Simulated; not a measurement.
# GaNb4S8, PBE: a self-consistent calculation at fixed positions

Program: an electronic-structure code (development build), plane waves with its own PAW datasets. The cell matches entry 4100183 of the Crystallography Open Database, at 0.984 times its volume per atom.

## Input

Lengths are in Å, energies in eV and positions fractional. Keys for the starting density, mixing and convergence are left out.

```yaml
crystal:
  lattice:
    - [0.0, 4.965328, 4.965328]
    - [4.965328, 0.0, 4.965328]
    - [4.965328, 4.965328, 0.0]
  atoms:
    - { symbol: Ga, position: [0.0, 0.0, 0.0] }
    - { symbol: Nb, position: [0.60535, 0.60535, 0.60535] }
    - { symbol: Nb, position: [0.18395, 0.60535, 0.60535] }
    - { symbol: Nb, position: [0.60535, 0.60535, 0.18395] }
    - { symbol: Nb, position: [0.60535, 0.18395, 0.60535] }
    - { symbol: S, position: [0.36717, 0.36717, 0.36717] }
    - { symbol: S, position: [0.89849, 0.36717, 0.36717] }
    - { symbol: S, position: [0.36717, 0.36717, 0.89849] }
    - { symbol: S, position: [0.36717, 0.89849, 0.36717] }
    - { symbol: S, position: [0.86705, 0.86705, 0.86705] }
    - { symbol: S, position: [0.39885, 0.86705, 0.86705] }
    - { symbol: S, position: [0.86705, 0.86705, 0.39885] }
    - { symbol: S, position: [0.86705, 0.39885, 0.86705] }
kpoints:
  mp_grid: { grid: [3, 3, 3], shift: [0.0, 0.0, 0.0] }
magnetization:
  spin_polarized: false
scf:
  occupations: { method: fermi_dirac }
  lower_state_search: "off"
hamiltonian:
  pseudopotentials: { kind: paw }
  xc: pbe
basis:
  ecutwfc: 420
```

## Result

- Free energy: -29222.0686 eV per cell, -2247.8514 eV per atom (its zero depends on the PAW datasets)
- Energy extrapolated to zero smearing: -29221.9816 eV per cell
- Valence electrons: 113
- k-points at the start of the run: 4
- Spin: not polarised

Electrons near each atom are the smooth valence density's integral over a sphere (radii in Å: Ga 1.40, Nb 1.40, S 1.32). The spheres may overlap, only waves up to 11 Å⁻¹ are summed, and the values aren't ionic charges.

| Atom | Electrons |
|---|---|
| Ga 1 | 12.33 |
| Nb 2 | 11.54 |
| Nb 3 | 11.54 |
| Nb 4 | 11.54 |
| Nb 5 | 11.54 |
| S 6 | 5.55 |
| S 7 | 5.55 |
| S 8 | 5.55 |
| S 9 | 5.55 |
| S 10 | 5.47 |
| S 11 | 5.47 |
| S 12 | 5.47 |
| S 13 | 5.47 |

Long-wave Fourier components of the smooth valence density, as its integral over the cell times exp(-iG·r), in electrons:

| h k l | d, Å | Re | Im |
|---|---|---|---|
| 0 0 1 | 5.734 | -9.45 | 9.76 |
| 0 1 0 | 5.734 | -9.45 | 9.76 |
| 1 0 0 | 5.734 | -9.45 | 9.76 |
| 1 1 1 | 5.734 | -9.45 | -9.76 |
| 0 1 1 | 4.965 | 17.4 | 0.00 |
| 1 0 1 | 4.965 | 17.4 | 0.00 |
| 1 1 0 | 4.965 | 17.4 | 0.00 |
| 0 1 -1 | 3.511 | 11.8 | 0.00 |
| 1 0 -1 | 3.511 | 11.8 | 0.00 |
| 1 1 2 | 3.511 | 11.8 | 0.00 |
| 1 -1 0 | 3.511 | 11.8 | 0.00 |
| 1 2 1 | 3.511 | 11.8 | 0.00 |
| 2 1 1 | 3.511 | 11.8 | 0.00 |
| 0 1 2 | 2.994 | 15.7 | 9.33 |

This state isn't known to be the ground state.
